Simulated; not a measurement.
# Al2Hg, PBE: a self-consistent calculation at fixed positions

Program: an electronic-structure code (development build), plane waves with its own PAW datasets. The cell is a crystal's, with a point defect. It was generated, and needn't be a real material.

## Input

Lengths are in Å, energies in eV and positions fractional. Keys for the starting density, mixing and convergence are left out.

```yaml
crystal:
  lattice:
    - [-0.024028, 3.75949, 3.73913]
    - [3.698181, -0.010514, 3.725617]
    - [3.689698, 3.737494, -0.002031]
  atoms:
    - { symbol: Al, position: [0.341282, 0.285286, 0.175169] }
    - { symbol: Al, position: [0.753365, 0.704633, 0.691099] }
    - { symbol: Hg, position: [0.008428, 0.994797, 0.058344] }
kpoints:
  mp_grid: { grid: [4, 4, 4], shift: [0.0, 0.0, 0.0] }
magnetization:
  spin_polarized: false
scf:
  occupations: { method: fermi_dirac }
  lower_state_search: "off"
hamiltonian:
  pseudopotentials: { kind: paw }
  xc: pbe
basis:
  ecutwfc: 420
```

## Result

- Free energy: -14886.2985 eV per cell, -4962.0995 eV per atom (its zero depends on the PAW datasets)
- Energy extrapolated to zero smearing: -14886.2597 eV per cell
- Valence electrons: 26
- k-points at the start of the run: 36
- Spin: not polarised

Electrons near each atom are the smooth valence density's integral over a sphere (radii in Å: Al 1.40, Hg 1.40). The spheres may overlap, only waves up to 11 Å⁻¹ are summed, and the values aren't ionic charges.

| Atom | Electrons |
|---|---|
| Al 1 | 1.60 |
| Al 2 | 1.62 |
| Hg 3 | 18.53 |

Long-wave Fourier components of the smooth valence density, as its integral over the cell times exp(-iG·r), in electrons:

| h k l | d, Å | Re | Im |
|---|---|---|---|
| 1 0 0 | 4.331 | 15.0 | -0.64 |
| 0 1 0 | 4.310 | 15.1 | 0.49 |
| 0 0 1 | 4.297 | 14.7 | -5.58 |
| 1 1 1 | 4.294 | 15.7 | -5.75 |
| 1 0 1 | 3.754 | 11.6 | -6.17 |
| 1 1 0 | 3.733 | 13.1 | 0.10 |
| 0 1 1 | 3.706 | 12.1 | -5.51 |
| 2 1 1 | 2.651 | 10.3 | -4.71 |
| 1 -1 0 | 2.649 | 11.4 | -1.05 |
| 0 1 -1 | 2.643 | 10.5 | 4.19 |
| 1 0 -1 | 2.636 | 10.7 | 3.23 |
| 1 1 2 | 2.626 | 8.36 | -7.32 |
| 1 2 1 | 2.625 | 10.6 | -3.72 |
| 2 0 1 | 2.268 | 8.23 | -4.25 |

This state isn't known to be the ground state.
